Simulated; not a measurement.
# LiGe3Pd, PBE: a self-consistent calculation at fixed positions

Program: an electronic-structure code (development build), plane waves with its own PAW datasets. The cell is a known structure type with other elements put in, then strained and with its atoms displaced. It was generated, and needn't be a real material.

## Input

Lengths are in Å, energies in eV and positions fractional. Keys for the starting density, mixing and convergence are left out.

```yaml
crystal:
  lattice:
    - [-0.010785, 4.262428, -0.00839]
    - [4.274209, -0.010785, -0.02708]
    - [2.166137, 2.136487, -5.386821]
  atoms:
    - { symbol: Li, position: [0.59065, 0.632539, 0.758929] }
    - { symbol: Ge, position: [0.74671, 0.277478, 0.476966] }
    - { symbol: Ge, position: [0.297663, 0.7838, 0.469585] }
    - { symbol: Pd, position: [0.013653, 0.989492, 0.009256] }
    - { symbol: Ge, position: [0.38689, 0.384825, 0.226978] }
kpoints:
  mp_grid: { grid: [5, 5, 4], shift: [0.0, 0.5, 0.5] }
magnetization:
  spin_polarized: false
scf:
  occupations: { method: fermi_dirac }
  lower_state_search: "off"
hamiltonian:
  pseudopotentials: { kind: paw }
  xc: pbe
basis:
  ecutwfc: 420
```

## Result

- Free energy: -20060.8182 eV per cell, -4012.1636 eV per atom (its zero depends on the PAW datasets)
- Energy extrapolated to zero smearing: -20060.7707 eV per cell
- Valence electrons: 63
- k-points at the start of the run: 50
- Spin: not polarised

Electrons near each atom are the smooth valence density's integral over a sphere (radii in Å: Li 1.40, Ge 1.40, Pd 1.40). The spheres may overlap, only waves up to 11 Å⁻¹ are summed, and the values aren't ionic charges.

| Atom | Electrons |
|---|---|
| Li 1 | 2.92 |
| Ge 2 | 12.85 |
| Ge 3 | 12.85 |
| Pd 4 | 16.96 |
| Ge 5 | 13.04 |

Long-wave Fourier components of the smooth valence density, as its integral over the cell times exp(-iG·r), in electrons:

| h k l | d, Å | Re | Im |
|---|---|---|---|
| 0 0 1 | 5.369 | -6.51 | -14.6 |
| 0 1 1 | 3.988 | 3.88 | 5.90 |
| 1 0 1 | 3.967 | 7.18 | 3.56 |
| 1 0 0 | 3.956 | 0.16 | -6.75 |
| 0 1 0 | 3.954 | 4.56 | -4.87 |
| 1 -1 0 | 3.026 | 3.97 | -2.43 |
| 1 1 1 | 3.010 | 4.37 | 2.51 |
| 0 1 2 | 2.761 | 16.3 | 5.76 |
| 1 0 2 | 2.746 | 14.9 | 4.03 |
| 1 0 -1 | 2.736 | 19.7 | -7.45 |
| 0 1 -1 | 2.727 | 16.2 | -4.74 |
| 0 0 2 | 2.684 | 17.2 | 2.29 |
| 1 -1 -1 | 2.643 | 29.8 | 4.23 |
| 1 1 2 | 2.639 | 29.2 | -8.50 |

This state isn't known to be the ground state.
